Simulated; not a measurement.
# Re4Co4B4, PBE: a self-consistent calculation at fixed positions

Program: an electronic-structure code (development build), plane waves with its own PAW datasets. The cell is strained, with displaced atoms. It was generated, and needn't be a real material.

## Input

Lengths are in Å, energies in eV and positions fractional. Keys for the starting density, mixing and convergence are left out.

```yaml
crystal:
  lattice:
    - [5.629935, -0.05692, -0.015637]
    - [-0.032461, 3.160309, -0.050716]
    - [-0.018145, -0.103195, 6.459043]
  atoms:
    - { symbol: Re, position: [0.004724, 0.257637, 0.176657] }
    - { symbol: Re, position: [0.475751, 0.760328, 0.69406] }
    - { symbol: Re, position: [0.503802, 0.244306, 0.308578] }
    - { symbol: Re, position: [0.993063, 0.724277, 0.819293] }
    - { symbol: Co, position: [0.135833, 0.292452, 0.539136] }
    - { symbol: Co, position: [0.332054, 0.765014, 0.053983] }
    - { symbol: Co, position: [0.619228, 0.350342, 0.934034] }
    - { symbol: Co, position: [0.857816, 0.732184, 0.435063] }
    - { symbol: B, position: [0.75797, 0.272909, 0.632497] }
    - { symbol: B, position: [0.720768, 0.715235, 0.114448] }
    - { symbol: B, position: [0.263069, 0.254662, 0.879563] }
    - { symbol: B, position: [0.229176, 0.768586, 0.396486] }
kpoints:
  mp_grid: { grid: [3, 6, 3], shift: [0.0, 0.5, 0.5] }
magnetization:
  spin_polarized: false
scf:
  occupations: { method: fermi_dirac }
  lower_state_search: "off"
hamiltonian:
  pseudopotentials: { kind: paw }
  xc: pbe
basis:
  ecutwfc: 420
```

## Result

- Free energy: -64600.6699 eV per cell, -5383.3892 eV per atom (its zero depends on the PAW datasets)
- Energy extrapolated to zero smearing: -64600.5194 eV per cell
- Valence electrons: 140
- k-points at the start of the run: 27
- Spin: not polarised

Electrons near each atom are the smooth valence density's integral over a sphere (radii in Å: Re 1.40, Co 1.39, B 1.15). The spheres may overlap, only waves up to 11 Å⁻¹ are summed, and the values aren't ionic charges.

| Atom | Electrons |
|---|---|
| Re 1 | 14.10 |
| Re 2 | 14.19 |
| Re 3 | 14.02 |
| Re 4 | 14.12 |
| Co 5 | 18.20 |
| Co 6 | 18.24 |
| Co 7 | 18.48 |
| Co 8 | 17.91 |
| B 9 | 3.26 |
| B 10 | 3.64 |
| B 11 | 3.51 |
| B 12 | 3.50 |

Long-wave Fourier components of the smooth valence density, as its integral over the cell times exp(-iG·r), in electrons:

| h k l | d, Å | Re | Im |
|---|---|---|---|
| 0 0 1 | 6.457 | 1.68 | -0.69 |
| 1 0 0 | 5.629 | 0.84 | -3.97 |
| 1 0 -1 | 4.256 | -17.7 | 1.15 |
| 1 0 1 | 4.230 | -17.6 | -4.79 |
| 0 0 2 | 3.228 | 15.9 | 4.76 |
| 0 1 0 | 3.159 | -12.8 | 2.69 |
| 0 1 -1 | 2.874 | 6.95 | 6.79 |
| 2 0 0 | 2.814 | 15.6 | -0.21 |
| 1 0 -2 | 2.808 | 23.9 | -2.69 |
| 0 1 1 | 2.802 | -11.2 | -1.72 |
| 1 0 2 | 2.793 | -16.9 | -5.23 |
| 1 -1 0 | 2.779 | -0.33 | -6.30 |
| 1 1 0 | 2.731 | -0.78 | -4.13 |
| 2 0 -1 | 2.586 | -11.4 | -3.52 |

This state isn't known to be the ground state.
